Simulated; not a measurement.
# Zn2S4Er2Li2, PBE: a self-consistent calculation at fixed positions

Program: an electronic-structure code (development build), plane waves with its own PAW datasets. The cell is a stack of two films. It was generated, and needn't be a real material.

## Input

Lengths are in Å, energies in eV and positions fractional. Keys for the starting density, mixing and convergence are left out.

```yaml
crystal:
  lattice:
    - [3.496479, 0.026257, 0.002144]
    - [-0.03669, -4.912071, -0.001275]
    - [0.00742, 0.003157, 12.182376]
  atoms:
    - { symbol: Zn, position: [0.934934, 0.890257, 0.142447], spin: 0.0 }
    - { symbol: Zn, position: [0.439672, 0.889353, 0.42249], spin: 0.0 }
    - { symbol: S, position: [0.445156, 0.13084, 0.044322], spin: 0.0 }
    - { symbol: S, position: [0.949725, 0.141463, 0.326013], spin: 0.0 }
    - { symbol: S, position: [0.444935, 0.64454, 0.23], spin: 0.0 }
    - { symbol: S, position: [0.935054, 0.633189, 0.503965], spin: 0.0 }
    - { symbol: Er, position: [0.997893, 0.343907, 0.660389], spin: 3.0 }
    - { symbol: Er, position: [0.992499, 0.865826, 0.868976], spin: 3.0 }
    - { symbol: Li, position: [0.524849, 0.357246, 0.816832], spin: 0.0 }
    - { symbol: Li, position: [0.492602, 0.848807, 0.718363], spin: 0.0 }
kpoints:
  mp_grid: { grid: [5, 4, 2], shift: [0.5, 0.0, 0.0] }
magnetization:
  spin_polarized: true
scf:
  occupations: { method: fermi_dirac, width: 0.0211 }
hamiltonian:
  pseudopotentials: { kind: paw }
  xc: pbe
basis:
  ecutwfc: 420
```

## Result

- Free energy: -34830.1430 eV per cell, -3483.0143 eV per atom (its zero depends on the PAW datasets)
- Energy extrapolated to zero smearing: -34830.1284 eV per cell
- Valence electrons: 98
- k-points at the start of the run: 22
- Spin: collinear
- Total spin moment of the cell: about 6.0 μB

Electrons near each atom are the smooth valence density's integral over a sphere (radii in Å: Zn 1.40, S 1.32, Er 1.40, Li 1.40). The spheres may overlap, only waves up to 11 Å⁻¹ are summed, and the values aren't ionic charges. The spin moments are the program's own, from other spheres that don't overlap.

| Atom | Electrons | Spin moment, μB |
|---|---|---|
| Zn 1 | 11.37 | 0.01 |
| Zn 2 | 11.32 | 0.01 |
| S 3 | 5.24 | 0.03 |
| S 4 | 5.15 | 0.24 |
| S 5 | 5.16 | 0.23 |
| S 6 | 5.42 | 0.02 |
| Er 7 | 20.11 | 2.56 |
| Er 8 | 19.94 | 2.49 |
| Li 9 | 3.01 | 0.01 |
| Li 10 | 3.02 | 0.01 |

Long-wave Fourier components of the smooth valence density, as its integral over the cell times exp(-iG·r), in electrons:

| h k l | d, Å | Re | Im |
|---|---|---|---|
| 0 0 1 | 12.182 | -1.43 | 12.2 |
| 0 0 2 | 6.091 | -8.84 | 1.09 |
| 0 1 0 | 4.912 | 17.7 | 11.7 |
| 0 1 -1 | 4.556 | 4.73 | 19.7 |
| 0 1 1 | 4.555 | 24.7 | -0.17 |
| 0 0 3 | 4.061 | -5.89 | -2.57 |
| 0 1 -2 | 3.824 | 26.0 | -12.2 |
| 0 1 2 | 3.822 | -14.3 | 24.0 |
| 1 0 0 | 3.496 | 27.3 | 1.53 |
| 1 0 1 | 3.362 | 6.43 | 22.0 |
| 1 0 -1 | 3.359 | 6.84 | -16.5 |
| 0 1 -3 | 3.130 | -14.9 | -23.0 |
| 0 1 3 | 3.129 | -15.6 | -38.5 |
| 0 0 4 | 3.046 | -27.7 | 16.0 |

This state isn't known to be the ground state. An open f shell has many self-consistent states, and a run often ends in a higher one.
